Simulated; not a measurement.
# BrAg2, LDA: a self-consistent calculation at fixed positions

Program: an electronic-structure code (development build), plane waves with its own PAW datasets. The cell is a known structure type with other elements put in, at an estimated volume. It was generated, and needn't be a real material.

## Input

Lengths are in Å, energies in eV and positions fractional. Keys for the starting density, mixing and convergence are left out.

```yaml
crystal:
  lattice:
    - [4.886298, 0.0, 0.0]
    - [-2.443149, 4.231663, 0.0]
    - [0.0, 0.0, 7.203438]
  atoms:
    - { symbol: Br, position: [0.0, 0.0, 0.0] }
    - { symbol: Ag, position: [0.3333, 0.6667, 0.5] }
    - { symbol: Ag, position: [0.6666, 0.3333, 0.5] }
kpoints:
  mp_grid: { grid: [4, 4, 3], shift: [0.0, 0.0, 0.0] }
magnetization:
  spin_polarized: false
scf:
  occupations: { method: fermi_dirac }
  lower_state_search: "off"
hamiltonian:
  pseudopotentials: { kind: paw }
  xc: lda
basis:
  ecutwfc: 420
```

## Result

- Free energy: -17605.7483 eV per cell, -5868.5828 eV per atom (its zero depends on the PAW datasets)
- Energy extrapolated to zero smearing: -17605.6552 eV per cell
- Valence electrons: 45
- k-points at the start of the run: 14
- Spin: not polarised

Electrons near each atom are the smooth valence density's integral over a sphere (radii in Å: Br 1.40, Ag 1.40). The spheres may overlap, only waves up to 11 Å⁻¹ are summed, and the values aren't ionic charges.

| Atom | Electrons |
|---|---|
| Br 1 | 5.80 |
| Ag 2 | 17.82 |
| Ag 3 | 17.82 |

Long-wave Fourier components of the smooth valence density, as its integral over the cell times exp(-iG·r), in electrons:

| h k l | d, Å | Re | Im |
|---|---|---|---|
| 0 0 1 | 7.203 | -28.8 | 0.00 |
| 0 1 0 | 4.232 | -10.7 | 0.00 |
| 1 0 0 | 4.232 | -10.7 | 0.00 |
| 1 -1 0 | 4.232 | -10.7 | 0.00 |
| 0 1 1 | 3.649 | 18.0 | 0.00 |
| 0 1 -1 | 3.649 | 18.0 | 0.00 |
| 1 0 1 | 3.649 | 18.0 | 0.00 |
| 1 0 -1 | 3.649 | 18.0 | 0.00 |
| 1 -1 1 | 3.649 | 18.0 | 0.00 |
| 1 -1 -1 | 3.649 | 18.0 | 0.00 |
| 0 0 2 | 3.602 | 32.0 | 0.00 |
| 0 1 2 | 2.743 | -9.54 | 0.00 |
| 0 1 -2 | 2.743 | -9.54 | 0.00 |
| 1 0 2 | 2.743 | -9.55 | 0.00 |

This state isn't known to be the ground state.
